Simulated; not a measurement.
# Te2Ni2, a composed functional: a self-consistent calculation at fixed positions

Program: an electronic-structure code (development build), plane waves with its own PAW datasets. The cell is a known structure type with other elements put in, at an estimated volume. It was generated, and needn't be a real material.

## Input

Lengths are in Å, energies in eV and positions fractional. Keys for the starting density, mixing and convergence are left out.

```yaml
crystal:
  lattice:
    - [0.0, 3.826234, 0.0]
    - [3.314879, -1.913117, 0.0]
    - [-1.102404, 1.913117, -6.432777]
  atoms:
    - { symbol: Te, position: [0.598, 0.902, 0.706] }
    - { symbol: Te, position: [0.402, 0.098, 0.294] }
    - { symbol: Ni, position: [0.87, 0.629, 0.889] }
    - { symbol: Ni, position: [0.13, 0.371, 0.111] }
kpoints:
  mp_grid: { grid: [6, 6, 3], shift: [0.5, 0.5, 0.0] }
magnetization:
  spin_polarized: false
scf:
  occupations: { method: fermi_dirac, width: 0.0384 }
  lower_state_search: "off"
hamiltonian:
  pseudopotentials: { kind: paw }
  xc: { exchange: pbe, correlation: pbe }
basis:
  ecutwfc: 420
```

## Result

- Free energy: -25639.6819 eV per cell, -6409.9205 eV per atom (its zero depends on the PAW datasets)
- Energy extrapolated to zero smearing: -25639.6736 eV per cell
- Valence electrons: 68
- k-points at the start of the run: 54
- Spin: not polarised

Electrons near each atom are the smooth valence density's integral over a sphere (radii in Å: Te 1.40, Ni 1.38). The spheres may overlap, only waves up to 11 Å⁻¹ are summed, and the values aren't ionic charges.

| Atom | Electrons |
|---|---|
| Te 1 | 14.12 |
| Te 2 | 14.12 |
| Ni 3 | 17.72 |
| Ni 4 | 17.72 |

Long-wave Fourier components of the smooth valence density, as its integral over the cell times exp(-iG·r), in electrons:

| h k l | d, Å | Re | Im |
|---|---|---|---|
| 0 0 1 | 6.433 | 18.2 | 0.00 |
| 0 1 0 | 3.267 | -3.15 | 0.00 |
| 1 0 0 | 3.266 | 3.02 | 0.00 |
| 1 -1 1 | 3.266 | 3.02 | 0.00 |
| 0 0 2 | 3.216 | -12.1 | 0.00 |
| 0 1 -1 | 3.135 | 4.76 | 0.00 |
| 1 0 1 | 3.134 | -4.93 | 0.00 |
| 1 -1 0 | 3.134 | -4.93 | 0.00 |
| 0 1 1 | 2.733 | -39.1 | 0.00 |
| 1 0 -1 | 2.731 | 39.1 | 0.00 |
| 1 -1 2 | 2.731 | 39.1 | 0.00 |
| 1 0 2 | 2.515 | 0.90 | 0.00 |
| 1 -1 -1 | 2.515 | 0.90 | 0.00 |
| 0 1 -2 | 2.514 | -1.02 | 0.00 |

This state isn't known to be the ground state.
